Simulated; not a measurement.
# Bi4Pt6S4, a composed functional: a self-consistent calculation at fixed positions

Program: an electronic-structure code (development build), plane waves with its own PAW datasets. The cell is strained, with displaced atoms. It was generated, and needn't be a real material.

## Input

Lengths are in Å, energies in eV and positions fractional. Keys for the starting density, mixing and convergence are left out.

```yaml
crystal:
  lattice:
    - [-4.127111, 4.177722, 4.191386]
    - [4.224028, -4.135223, 4.245803]
    - [4.232119, 4.240231, -4.148886]
  atoms:
    - { symbol: Bi, position: [0.522745, 0.986204, 0.48705] }
    - { symbol: Bi, position: [0.016108, 0.018679, 0.008035] }
    - { symbol: Bi, position: [0.000725, 0.483371, 0.491798] }
    - { symbol: Bi, position: [0.453954, 0.484244, 0.028676] }
    - { symbol: Pt, position: [0.235384, 0.527209, 0.289824] }
    - { symbol: Pt, position: [0.743759, 0.969746, 0.228158] }
    - { symbol: Pt, position: [0.292616, 0.272686, 0.536481] }
    - { symbol: Pt, position: [0.187908, 0.711808, 0.935763] }
    - { symbol: Pt, position: [0.489457, 0.268119, 0.21318] }
    - { symbol: Pt, position: [0.952898, 0.217121, 0.736116] }
    - { symbol: S, position: [0.941528, 0.473639, 0.974946] }
    - { symbol: S, position: [0.991228, 0.997111, 0.525336] }
    - { symbol: S, position: [0.571957, 0.553259, 0.561027] }
    - { symbol: S, position: [0.512662, 0.993015, 0.962413] }
kpoints:
  mp_grid: { grid: [3, 3, 3], shift: [0.5, 0.5, 0.5] }
magnetization:
  spin_polarized: false
scf:
  occupations: { method: cold, width: 0.0165 }
  lower_state_search: "off"
hamiltonian:
  pseudopotentials: { kind: paw }
  xc: { exchange: { rpw86: 0.76, rpbe: 0.24 }, correlation: pbe }
basis:
  ecutwfc: 420
```

## Result

- Free energy: -129030.7209 eV per cell, -9216.4801 eV per atom (its zero depends on the PAW datasets)
- Energy extrapolated to zero smearing: -129030.7210 eV per cell
- Valence electrons: 192
- k-points at the start of the run: 14
- Spin: not polarised

Electrons near each atom are the smooth valence density's integral over a sphere (radii in Å: Bi 1.40, Pt 1.40, S 1.32). The spheres may overlap, only waves up to 11 Å⁻¹ are summed, and the values aren't ionic charges.

| Atom | Electrons |
|---|---|
| Bi 1 | 12.83 |
| Bi 2 | 12.77 |
| Bi 3 | 12.85 |
| Bi 4 | 12.97 |
| Pt 5 | 17.15 |
| Pt 6 | 17.32 |
| Pt 7 | 17.07 |
| Pt 8 | 17.17 |
| Pt 9 | 17.26 |
| Pt 10 | 17.80 |
| S 11 | 5.86 |
| S 12 | 6.20 |
| S 13 | 5.49 |
| S 14 | 5.63 |

Long-wave Fourier components of the smooth valence density, as its integral over the cell times exp(-iG·r), in electrons:

| h k l | d, Å | Re | Im |
|---|---|---|---|
| 0 1 0 | 6.040 | -4.27 | -27.4 |
| 0 0 1 | 6.039 | -0.29 | -20.7 |
| 1 0 0 | 5.987 | 2.73 | -24.6 |
| 0 1 -1 | 5.929 | 1.19 | 18.7 |
| 1 0 -1 | 5.904 | 1.44 | -30.9 |
| 1 -1 0 | 5.891 | 0.04 | 32.2 |
| 1 -1 -1 | 4.226 | 0.44 | -2.47 |
| 1 1 -1 | 4.218 | -1.11 | -1.60 |
| 1 -1 1 | 4.208 | 3.50 | -12.3 |
| 0 1 1 | 3.509 | 4.72 | 20.3 |
| 1 1 0 | 3.496 | 2.04 | 35.4 |
| 1 0 1 | 3.493 | 4.79 | 25.1 |
| 0 2 -1 | 3.444 | -11.7 | 22.6 |
| 1 0 -2 | 3.444 | -10.5 | -32.6 |

This state isn't known to be the ground state.
